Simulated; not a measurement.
# Ga4Ba, PBE0: a self-consistent calculation at fixed positions

Program: an electronic-structure code (development build), plane waves with its own PAW datasets. The cell is strained, with displaced atoms. It was generated, and needn't be a real material.

## Input

Lengths are in Å, energies in eV and positions fractional. Keys for the starting density, mixing and convergence are left out.

```yaml
crystal:
  lattice:
    - [-0.020132, 4.571722, -0.036017]
    - [4.649267, -0.020132, 0.065064]
    - [2.237447, 2.318486, -5.359163]
  atoms:
    - { symbol: Ga, position: [0.775394, 0.224197, 0.507662] }
    - { symbol: Ga, position: [0.213757, 0.680969, 0.515426] }
    - { symbol: Ga, position: [0.341076, 0.317119, 0.2918] }
    - { symbol: Ga, position: [0.634958, 0.633749, 0.745469] }
    - { symbol: Ba, position: [0.062055, 0.042406, 0.979458] }
kpoints:
  mp_grid: { grid: [3, 3, 2], shift: [0, 0, 0] }
magnetization:
  spin_polarized: false
scf:
  occupations: { method: fermi_dirac }
hamiltonian:
  pseudopotentials: { kind: paw }
  xc: pbe0
basis:
  ecutwfc: 420
```

## Result

The hybrid ran on the mesh above. Its free energy and density were then corrected to a 4×4×4 mesh, by adding the change that a PBE run showed between the two meshes.

- Free energy: -21088.7404 eV per cell, -4217.7481 eV per atom (its zero depends on the PAW datasets)
- Valence electrons: 62
- k-points at the start of the run: 10
- Spin: not polarised

Electrons near each atom are the smooth valence density's integral over a sphere (radii in Å: Ga 1.40, Ba 1.40). The spheres may overlap, only waves up to 11 Å⁻¹ are summed, and the values aren't ionic charges.

| Atom | Electrons |
|---|---|
| Ga 1 | 12.08 |
| Ga 2 | 12.06 |
| Ga 3 | 12.09 |
| Ga 4 | 12.04 |
| Ba 5 | 7.41 |

Long-wave Fourier components of the smooth valence density, as the integral over the cell of the density times exp(-iG·r), in electrons:

| h k l | d, Å | Re | Im |
|---|---|---|---|
| 0 0 1 | 5.372 | -19.2 | 2.93 |
| 0 1 0 | 4.310 | -8.85 | -4.17 |
| 1 0 1 | 4.230 | -13.1 | -0.67 |
| 0 1 1 | 4.222 | -8.20 | -0.83 |
| 1 0 0 | 4.183 | -3.65 | -2.93 |
| 1 -1 0 | 3.273 | 4.42 | 3.00 |
| 1 1 1 | 3.245 | 4.24 | -4.51 |
| 0 1 -1 | 2.876 | 21.1 | 4.19 |
| 1 0 2 | 2.841 | 19.6 | -2.92 |
| 1 -1 1 | 2.834 | 15.9 | -5.08 |
| 0 1 2 | 2.799 | 14.7 | -1.32 |
| 1 0 -1 | 2.798 | 13.8 | 1.08 |
| 1 1 0 | 2.788 | 12.1 | 2.26 |
| 1 1 2 | 2.767 | 20.1 | 2.02 |

This state isn't known to be the ground state.
